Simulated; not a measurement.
# AuB3, HSE06: a self-consistent calculation at fixed positions

Program: an electronic-structure code (development build), plane waves with its own PAW datasets. The cell is a known structure type with other elements put in, at an estimated volume. It was generated, and needn't be a real material.

## Input

Lengths are in Å, energies in eV and positions fractional. Keys for the starting density, mixing and convergence are left out.

```yaml
crystal:
  lattice:
    - [3.577934, 0.0, 0.0]
    - [0.026536, 3.577836, 0.0]
    - [0.026536, 0.026341, 3.577738]
  atoms:
    - { symbol: Au, position: [0.0, 0.0, 0.0] }
    - { symbol: B, position: [0.5, 0.275, 0.725] }
    - { symbol: B, position: [0.725, 0.5, 0.275] }
    - { symbol: B, position: [0.275, 0.725, 0.5] }
kpoints:
  mp_grid: { grid: [3, 3, 3], shift: [0, 0, 0] }
magnetization:
  spin_polarized: false
scf:
  occupations: { method: fermi_dirac }
hamiltonian:
  pseudopotentials: { kind: paw }
  xc: hse06
basis:
  ecutwfc: 420
```

## Result

The hybrid ran on the mesh above. Its free energy and density were then corrected to a 5×5×5 mesh, by adding the change that a PBE run showed between the two meshes.

- Free energy: -13614.8020 eV per cell, -3403.7005 eV per atom (its zero depends on the PAW datasets)
- Valence electrons: 28
- k-points at the start of the run: 6
- Spin: not polarised

Electrons near each atom are the smooth valence density's integral over a sphere (radii in Å: Au 1.40, B 1.15). The spheres may overlap, only waves up to 11 Å⁻¹ are summed, and the values aren't ionic charges.

| Atom | Electrons |
|---|---|
| Au 1 | 18.15 |
| B 2 | 2.64 |
| B 3 | 2.64 |
| B 4 | 2.64 |

Long-wave Fourier components of the smooth valence density, as its integral over the cell times exp(-iG·r), in electrons:

| h k l | d, Å | Re | Im |
|---|---|---|---|
| 0 0 1 | 3.578 | 11.2 | 0.00 |
| 0 1 0 | 3.578 | 11.2 | 0.00 |
| 1 0 0 | 3.578 | 11.2 | 0.00 |
| 0 1 1 | 2.539 | 11.0 | 0.00 |
| 1 0 1 | 2.539 | 11.0 | 0.00 |
| 1 1 0 | 2.539 | 11.0 | 0.00 |
| 0 1 -1 | 2.521 | 9.17 | -1.48 |
| 1 0 -1 | 2.521 | 9.17 | 1.48 |
| 1 -1 0 | 2.521 | 9.17 | -1.48 |
| 1 1 1 | 2.081 | 6.06 | 0.00 |
| 1 1 -1 | 2.061 | 7.75 | 0.00 |
| 1 -1 1 | 2.061 | 7.75 | 0.00 |
| 1 -1 -1 | 2.061 | 7.75 | 0.00 |
| 0 0 2 | 1.789 | 5.56 | 0.00 |

This state isn't known to be the ground state.
